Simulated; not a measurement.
# Rh2La2In4, PBEsol: a self-consistent calculation at fixed positions

Program: an electronic-structure code (development build), plane waves with its own PAW datasets. The cell is strained, with displaced atoms. It was generated, and needn't be a real material.

## Input

Lengths are in Å, energies in eV and positions fractional. Keys for the starting density, mixing and convergence are left out.

```yaml
crystal:
  lattice:
    - [4.551521, -0.083914, -0.084386]
    - [2.371779, -5.147163, -0.044211]
    - [0.149699, -0.003129, -7.932785]
  atoms:
    - { symbol: Rh, position: [0.716491, 0.447552, 0.733559] }
    - { symbol: Rh, position: [0.172731, 0.605791, 0.257766] }
    - { symbol: La, position: [0.026253, 0.89742, 0.74479] }
    - { symbol: La, position: [0.958732, 0.138715, 0.285667] }
    - { symbol: In, position: [0.371564, 0.287479, 0.928671] }
    - { symbol: In, position: [0.65118, 0.692422, 0.441166] }
    - { symbol: In, position: [0.584946, 0.744861, 0.04883] }
    - { symbol: In, position: [0.299501, 0.308219, 0.559737] }
kpoints:
  mp_grid: { grid: [5, 4, 3], shift: [0.5, 0.0, 0.5] }
magnetization:
  spin_polarized: false
scf:
  occupations: { method: methfessel_paxton, width: 0.0113 }
  lower_state_search: "off"
hamiltonian:
  pseudopotentials: { kind: paw }
  xc: pbesol
basis:
  ecutwfc: 420
```

## Result

- Free energy: -47106.0067 eV per cell, -5888.2508 eV per atom (its zero depends on the PAW datasets)
- Energy extrapolated to zero smearing: -47106.0067 eV per cell
- Valence electrons: 108
- k-points at the start of the run: 31
- Spin: not polarised

Electrons near each atom are the smooth valence density's integral over a sphere (radii in Å: Rh 1.40, La 1.40, In 1.40). The spheres may overlap, only waves up to 11 Å⁻¹ are summed, and the values aren't ionic charges.

| Atom | Electrons |
|---|---|
| Rh 1 | 16.39 |
| Rh 2 | 16.29 |
| La 3 | 8.28 |
| La 4 | 8.30 |
| In 5 | 11.57 |
| In 6 | 11.69 |
| In 7 | 11.52 |
| In 8 | 11.66 |

Long-wave Fourier components of the smooth valence density, as its integral over the cell times exp(-iG·r), in electrons:

| h k l | d, Å | Re | Im |
|---|---|---|---|
| 0 0 1 | 7.929 | -4.89 | 1.77 |
| 0 1 0 | 5.103 | -24.6 | 3.32 |
| 0 1 -1 | 4.291 | -12.8 | 3.68 |
| 0 1 1 | 4.290 | 22.5 | -0.15 |
| 1 1 0 | 4.212 | -2.66 | -1.38 |
| 1 0 0 | 4.097 | -7.79 | -1.55 |
| 0 0 2 | 3.964 | -9.83 | 2.65 |
| 1 1 1 | 3.774 | 7.81 | 5.36 |
| 1 0 1 | 3.691 | -17.9 | -9.02 |
| 1 1 -1 | 3.667 | -6.36 | -0.96 |
| 1 0 -1 | 3.591 | 4.32 | 6.29 |
| 0 1 -2 | 3.131 | 6.97 | -2.26 |
| 0 1 2 | 3.130 | 8.38 | -0.22 |
| 1 1 2 | 2.938 | -29.3 | -3.60 |

This state isn't known to be the ground state.
